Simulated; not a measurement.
# O8Ba2B2, a composed functional: a self-consistent calculation at fixed positions

Program: an electronic-structure code (development build), plane waves with its own PAW datasets. The cell is a known structure type with other elements put in, then strained and with its atoms displaced. It was generated, and needn't be a real material.

## Input

Lengths are in Å, energies in eV and positions fractional. Keys for the starting density, mixing and convergence are left out.

```yaml
crystal:
  lattice:
    - [-3.496997, 3.497746, 3.064799]
    - [3.507451, -3.489871, 3.06772]
    - [3.48772, 3.480594, -3.05588]
  atoms:
    - { symbol: O, position: [0.488623, 0.315221, 0.167059] }
    - { symbol: O, position: [0.073815, 0.384453, 0.326907] }
    - { symbol: O, position: [0.14673, 0.320095, 0.83451] }
    - { symbol: O, position: [0.072546, 0.741006, 0.674285] }
    - { symbol: O, position: [0.252964, 0.926797, 0.32076] }
    - { symbol: O, position: [0.676118, 0.502987, 0.824247] }
    - { symbol: O, position: [0.600341, 0.932097, 0.673292] }
    - { symbol: O, position: [0.68576, 0.852945, 0.168323] }
    - { symbol: Ba, position: [0.00141, 0.988235, 0.995111] }
    - { symbol: Ba, position: [0.757613, 0.250283, 0.503808] }
    - { symbol: B, position: [0.500697, 0.499911, 0.990788] }
    - { symbol: B, position: [0.252473, 0.749012, 0.504636] }
kpoints:
  mp_grid: { grid: [4, 4, 4], shift: [0.5, 0.5, 0.5] }
magnetization:
  spin_polarized: false
scf:
  occupations: { method: methfessel_paxton, width: 0.0428 }
  lower_state_search: "off"
hamiltonian:
  pseudopotentials: { kind: paw }
  xc: { exchange: pbe, correlation: pbe }
basis:
  ecutwfc: 420
```

## Result

- Free energy: -16740.7449 eV per cell, -1395.0621 eV per atom (its zero depends on the PAW datasets)
- Energy extrapolated to zero smearing: -16740.7447 eV per cell
- Valence electrons: 74
- k-points at the start of the run: 32
- Spin: not polarised

Electrons near each atom are the smooth valence density's integral over a sphere (radii in Å: O 0.95, Ba 1.40, B 1.15). The spheres may overlap, only waves up to 11 Å⁻¹ are summed, and the values aren't ionic charges.

| Atom | Electrons |
|---|---|
| O 1 | 5.56 |
| O 2 | 5.55 |
| O 3 | 5.60 |
| O 4 | 5.62 |
| O 5 | 5.57 |
| O 6 | 5.63 |
| O 7 | 5.60 |
| O 8 | 5.59 |
| Ba 9 | 7.76 |
| Ba 10 | 7.73 |
| B 11 | 3.41 |
| B 12 | 3.28 |

Long-wave Fourier components of the smooth valence density, as its integral over the cell times exp(-iG·r), in electrons:

| h k l | d, Å | Re | Im |
|---|---|---|---|
| 1 -1 0 | 4.947 | 0.37 | -0.09 |
| 0 0 1 | 4.934 | 0.68 | 0.55 |
| 0 1 0 | 4.619 | 3.01 | -2.78 |
| 1 0 0 | 4.612 | 3.03 | 2.29 |
| 1 0 -1 | 4.604 | 2.83 | -2.48 |
| 0 1 -1 | 4.601 | 2.93 | 3.43 |
| 1 -1 -1 | 3.498 | 19.5 | -0.05 |
| 1 -1 1 | 3.489 | 19.9 | -1.32 |
| 1 1 -1 | 3.066 | -0.19 | 0.23 |
| 1 -2 0 | 2.790 | -6.34 | 5.27 |
| 0 1 1 | 2.788 | -5.50 | -5.68 |
| 2 -1 -1 | 2.786 | -5.76 | -5.00 |
| 2 -1 0 | 2.786 | -5.37 | 5.59 |
| 1 0 1 | 2.784 | -5.91 | 4.86 |

This state isn't known to be the ground state.
